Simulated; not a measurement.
# As2Ni2, a composed functional: a self-consistent calculation at fixed positions

Program: an electronic-structure code (development build), plane waves with its own PAW datasets. The cell is a crystal's, with a point defect. It was generated, and needn't be a real material.

## Input

Lengths are in Å, energies in eV and positions fractional. Keys for the starting density, mixing and convergence are left out.

```yaml
crystal:
  lattice:
    - [-0.048962, 4.103616, 0.086289]
    - [3.851407, -0.048962, -0.026532]
    - [1.931758, 1.928016, -4.591278]
  atoms:
    - { symbol: As, position: [0.39915, 0.414244, 0.20372] }
    - { symbol: As, position: [0.609267, 0.585121, 0.790553] }
    - { symbol: Ni, position: [0.735929, 0.289189, 0.511195] }
    - { symbol: Ni, position: [0.222449, 0.754964, 0.51693] }
kpoints:
  mp_grid: { grid: [5, 5, 4], shift: [0.5, 0.5, 0.0] }
magnetization:
  spin_polarized: false
scf:
  occupations: { method: cold, width: 0.1063 }
  lower_state_search: "off"
hamiltonian:
  pseudopotentials: { kind: paw }
  xc:
    exchange: { pbe: { weight: 1.0, kappa: 1.14, mu: 0.2045 } }
    correlation: lyp
basis:
  ecutwfc: 420
```

## Result

- Free energy: -21374.5346 eV per cell, -5343.6337 eV per atom (its zero depends on the PAW datasets)
- Energy extrapolated to zero smearing: -21374.5361 eV per cell
- Valence electrons: 66
- k-points at the start of the run: 51
- Spin: not polarised

Electrons near each atom are the smooth valence density's integral over a sphere (radii in Å: As 1.40, Ni 1.38). The spheres may overlap, only waves up to 11 Å⁻¹ are summed, and the values aren't ionic charges.

| Atom | Electrons |
|---|---|
| As 1 | 14.87 |
| As 2 | 15.07 |
| Ni 3 | 17.79 |
| Ni 4 | 17.67 |

Long-wave Fourier components of the smooth valence density, as its integral over the cell times exp(-iG·r), in electrons:

| h k l | d, Å | Re | Im |
|---|---|---|---|
| 0 0 1 | 4.618 | -24.8 | 2.91 |
| 1 0 0 | 3.807 | -16.9 | 0.64 |
| 1 0 1 | 3.690 | -18.9 | 0.12 |
| 0 1 1 | 3.570 | -13.5 | -0.92 |
| 0 1 0 | 3.538 | -22.1 | 0.40 |
| 1 -1 0 | 2.841 | -6.25 | -7.64 |
| 1 1 1 | 2.773 | -6.85 | 2.39 |
| 1 0 -1 | 2.513 | 5.26 | -0.61 |
| 1 -1 -1 | 2.463 | 25.5 | 8.46 |
| 0 1 2 | 2.420 | 6.32 | 0.87 |
| 1 0 2 | 2.413 | 6.30 | 0.03 |
| 1 1 0 | 2.398 | 30.0 | -0.35 |
| 0 1 -1 | 2.390 | 7.40 | -0.20 |
| 1 -1 1 | 2.379 | 30.0 | 4.25 |

This state isn't known to be the ground state.
